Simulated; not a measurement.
# SmRh3Gd2, PBE +U with spin-orbit coupling: a self-consistent calculation at fixed positions

Program: an electronic-structure code (development build), plane waves with its own PAW datasets. The cell is a known structure type with other elements put in, at an estimated volume. It was generated, and needn't be a real material.

## Input

Lengths are in Å, energies in eV and positions fractional. Keys for the starting density, mixing and convergence are left out.

```yaml
crystal:
  lattice:
    - [6.318024, 0.0, 0.0]
    - [-3.159012, 5.471574, 0.0]
    - [0.0, 0.0, 3.615449]
  atoms:
    - { symbol: Sm, position: [0.0, 0.0, 0.0] }
    - { symbol: Rh, position: [0.5, 0.0, 0.5] }
    - { symbol: Rh, position: [0.5, 0.5, 0.5] }
    - { symbol: Rh, position: [0.0, 0.5, 0.5] }
    - { symbol: Gd, position: [0.3333, 0.6667, 0.0] }
    - { symbol: Gd, position: [0.6666, 0.3333, 0.0] }
kpoints:
  mp_grid: { grid: [4, 4, 5], shift: [0.0, 0.0, 0.0] }
magnetization:
  noncollinear: true
  spin_orbit: true
scf:
  occupations: { method: fermi_dirac }
hamiltonian:
  pseudopotentials: { kind: paw_fr }
  xc: pbe
  hubbard:
    projectors: all-electron-ortho-atomic
    sites: [{ species: Sm, l: f, u_eff: 3.06 }]
basis:
  ecutwfc: 420
```

## Result

- Free energy: -46136.9294 eV per cell, -7689.4882 eV per atom (its zero depends on the PAW datasets)
- Energy extrapolated to zero smearing: -46136.5309 eV per cell
- Valence electrons: 103
- k-points at the start of the run: 21
- Spin: spinor wavefunctions, with every site's spin moment under 0.01 μB

Electrons near each atom are the smooth valence density's integral over a sphere (radii in Å: Sm 1.40, Rh 1.40, Gd 1.40). The spheres may overlap, only waves up to 11 Å⁻¹ are summed, and the values aren't ionic charges.

| Atom | Electrons |
|---|---|
| Sm 1 | 13.64 |
| Rh 2 | 16.46 |
| Rh 3 | 16.46 |
| Rh 4 | 16.46 |
| Gd 5 | 16.49 |
| Gd 6 | 16.49 |

Eigenvalues of the Hubbard occupation matrices (spin and orbital together):

- Sm 1 4f: 0.00 0.00 0.00 0.00 0.00 0.00 0.00 0.00 0.89 0.89 0.97 0.97 0.98 0.98

Long-wave Fourier components of the smooth valence density, as its integral over the cell times exp(-iG·r), in electrons:

| h k l | d, Å | Re | Im |
|---|---|---|---|
| 0 1 0 | 5.472 | -16.8 | 0.00 |
| 1 0 0 | 5.472 | -16.8 | 0.00 |
| 1 -1 0 | 5.472 | -16.8 | 0.00 |
| 0 0 1 | 3.615 | -2.53 | 0.00 |
| 1 1 0 | 3.159 | 19.9 | 0.01 |
| 1 -2 0 | 3.159 | 19.9 | 0.01 |
| 2 -1 0 | 3.159 | 19.9 | 0.01 |
| 0 1 1 | 3.016 | 8.98 | 0.00 |
| 0 1 -1 | 3.016 | 8.98 | 0.00 |
| 1 0 1 | 3.016 | 8.98 | 0.00 |
| 1 0 -1 | 3.016 | 8.98 | 0.00 |
| 1 -1 1 | 3.016 | 8.98 | 0.00 |
| 1 -1 -1 | 3.016 | 8.98 | 0.00 |
| 0 2 0 | 2.736 | 27.8 | 0.00 |

This state isn't known to be the ground state. An open f shell has many self-consistent states, and a run often ends in a higher one.
